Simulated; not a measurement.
# Re4Nb2S4, PBEsol: a self-consistent calculation at fixed positions

Program: an electronic-structure code (development build), plane waves with its own PAW datasets. The cell is a known structure type with other elements put in, at an estimated volume. It was generated, and needn't be a real material.

## Input

Lengths are in Å, energies in eV and positions fractional. Keys for the starting density, mixing and convergence are left out.

```yaml
crystal:
  lattice:
    - [5.863218, 0.0, 0.0]
    - [2.931609, -5.179113, 0.0]
    - [2.246197, 0.0, -5.833276]
  atoms:
    - { symbol: Re, position: [0.4291, 0.5846, 0.2347] }
    - { symbol: Re, position: [0.9863, 0.5846, 0.7653] }
    - { symbol: Re, position: [0.5709, 0.4154, 0.7653] }
    - { symbol: Re, position: [0.0137, 0.4154, 0.2347] }
    - { symbol: Nb, position: [0.1295, 0.741, 0.0] }
    - { symbol: Nb, position: [0.8705, 0.259, 0.0] }
    - { symbol: S, position: [0.8532, 0.0, 0.3242] }
    - { symbol: S, position: [0.1468, 0.0, 0.6758] }
    - { symbol: S, position: [0.6559, 0.0, 0.1477] }
    - { symbol: S, position: [0.3441, 0.0, 0.8523] }
kpoints:
  mp_grid: { grid: [4, 4, 3], shift: [0.0, 0.0, 0.0] }
magnetization:
  spin_polarized: false
scf:
  occupations: { method: gaussian, width: 0.0479 }
  lower_state_search: "off"
hamiltonian:
  pseudopotentials: { kind: paw }
  xc: pbesol
basis:
  ecutwfc: 420
```

## Result

- Free energy: -55461.3690 eV per cell, -5546.1369 eV per atom (its zero depends on the PAW datasets)
- Energy extrapolated to zero smearing: -55461.3618 eV per cell
- Valence electrons: 110
- k-points at the start of the run: 17
- Spin: not polarised

Electrons near each atom are the smooth valence density's integral over a sphere (radii in Å: Re 1.40, Nb 1.40, S 1.32). The spheres may overlap, only waves up to 11 Å⁻¹ are summed, and the values aren't ionic charges.

| Atom | Electrons |
|---|---|
| Re 1 | 13.59 |
| Re 2 | 13.59 |
| Re 3 | 13.59 |
| Re 4 | 13.59 |
| Nb 5 | 12.88 |
| Nb 6 | 12.88 |
| S 7 | 5.99 |
| S 8 | 5.99 |
| S 9 | 5.98 |
| S 10 | 5.98 |

Long-wave Fourier components of the smooth valence density, as its integral over the cell times exp(-iG·r), in electrons:

| h k l | d, Å | Re | Im |
|---|---|---|---|
| 0 0 1 | 5.833 | 27.9 | 0.00 |
| 0 1 0 | 5.179 | -25.0 | 0.00 |
| 1 0 0 | 4.838 | 16.3 | 0.00 |
| 1 1 0 | 4.838 | 16.3 | 0.00 |
| 1 0 1 | 4.490 | 8.20 | 0.00 |
| 1 1 1 | 4.490 | 8.20 | 0.00 |
| 0 1 1 | 3.873 | -3.44 | 0.00 |
| 0 1 -1 | 3.873 | -3.44 | 0.00 |
| 1 0 -1 | 3.251 | 8.17 | 0.00 |
| 1 1 -1 | 3.251 | 8.17 | 0.00 |
| 1 0 2 | 2.946 | 5.86 | 0.00 |
| 1 1 2 | 2.946 | 5.86 | 0.00 |
| 1 2 0 | 2.920 | -14.1 | 0.00 |
| 1 -1 0 | 2.920 | -14.1 | 0.00 |

This state isn't known to be the ground state.
